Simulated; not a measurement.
# Ca2Ti2Si2O10, a composed functional: a self-consistent calculation at fixed positions

Program: an electronic-structure code (development build), plane waves with its own PAW datasets. The cell matches entry 9001325 of the Crystallography Open Database, at 1.044 times its volume per atom.

## Input

Lengths are in Å, energies in eV and positions fractional. Keys for the starting density, mixing and convergence are left out.

```yaml
crystal:
  lattice:
    - [3.32483986, 4.41756264, 0.0]
    - [3.32483986, -4.41756264, 0.0]
    - [2.90918922, 0.0, -6.55568731]
  atoms:
    - { symbol: Ca, position: [0.1675, 0.8325, 0.25] }
    - { symbol: Ca, position: [0.8325, 0.1675, 0.75] }
    - { symbol: Ti, position: [0.5, 0.5, 0.0] }
    - { symbol: Ti, position: [0.5, 0.5, 0.5] }
    - { symbol: Si, position: [0.183, 0.817, 0.75] }
    - { symbol: Si, position: [0.817, 0.183, 0.25] }
    - { symbol: O, position: [0.5719, 0.4281, 0.75] }
    - { symbol: O, position: [0.4281, 0.5719, 0.25] }
    - { symbol: O, position: [0.252, 0.119, 0.5896] }
    - { symbol: O, position: [0.881, 0.748, 0.9104] }
    - { symbol: O, position: [0.748, 0.881, 0.4104] }
    - { symbol: O, position: [0.119, 0.252, 0.0896] }
    - { symbol: O, position: [0.3924, 0.813, 0.8814] }
    - { symbol: O, position: [0.187, 0.6076, 0.6186] }
    - { symbol: O, position: [0.6076, 0.187, 0.1186] }
    - { symbol: O, position: [0.813, 0.3924, 0.3814] }
kpoints:
  mp_grid: { grid: [4, 4, 3], shift: [0.0, 0.0, 0.0] }
magnetization:
  spin_polarized: false
scf:
  occupations: { method: gaussian, width: 0.0431 }
  lower_state_search: "off"
hamiltonian:
  pseudopotentials: { kind: paw }
  xc: { exchange: r2scan, correlation: pbesol }
basis:
  ecutwfc: 500
```

## Result

- Free energy: -15675.6909 eV per cell, -979.7307 eV per atom (its zero depends on the PAW datasets)
- Energy extrapolated to zero smearing: -15675.6909 eV per cell
- Valence electrons: 112
- k-points at the start of the run: 17
- Spin: not polarised

Electrons near each atom are the smooth valence density's integral over a sphere (radii in Å: Ca 1.40, Ti 1.40, Si 1.40, O 0.95). The spheres may overlap, only waves up to 11 Å⁻¹ are summed, and the values aren't ionic charges.

| Atom | Electrons |
|---|---|
| Ca 1 | 8.44 |
| Ca 2 | 8.44 |
| Ti 3 | 11.66 |
| Ti 4 | 11.66 |
| Si 5 | 6.68 |
| Si 6 | 6.68 |
| O 7 | 5.80 |
| O 8 | 5.80 |
| O 9 | 5.87 |
| O 10 | 5.87 |
| O 11 | 5.87 |
| O 12 | 5.87 |
| O 13 | 5.87 |
| O 14 | 5.87 |
| O 15 | 5.87 |
| O 16 | 5.87 |

Long-wave Fourier components of the smooth valence density, as its integral over the cell times exp(-iG·r), in electrons:

| h k l | d, Å | Re | Im |
|---|---|---|---|
| 0 1 0 | 5.008 | -15.9 | 0.00 |
| 1 0 0 | 5.008 | -15.9 | 0.00 |
| 0 1 1 | 4.834 | 3.05 | 0.00 |
| 1 0 1 | 4.834 | -3.05 | 0.00 |
| 1 -1 0 | 4.418 | 10.3 | 0.00 |
| 1 -1 1 | 3.663 | 0.43 | 0.00 |
| 1 -1 -1 | 3.663 | -0.43 | 0.00 |
| 0 1 -1 | 3.461 | 1.45 | 0.00 |
| 1 0 -1 | 3.461 | -1.45 | 0.00 |
| 0 1 2 | 3.293 | -28.1 | 0.00 |
| 1 0 2 | 3.293 | -28.1 | 0.00 |
| 0 0 2 | 3.278 | 0.86 | 0.00 |
| 1 1 0 | 3.039 | 29.0 | 0.00 |
| 1 1 2 | 2.888 | -7.21 | 0.00 |

This state isn't known to be the ground state.
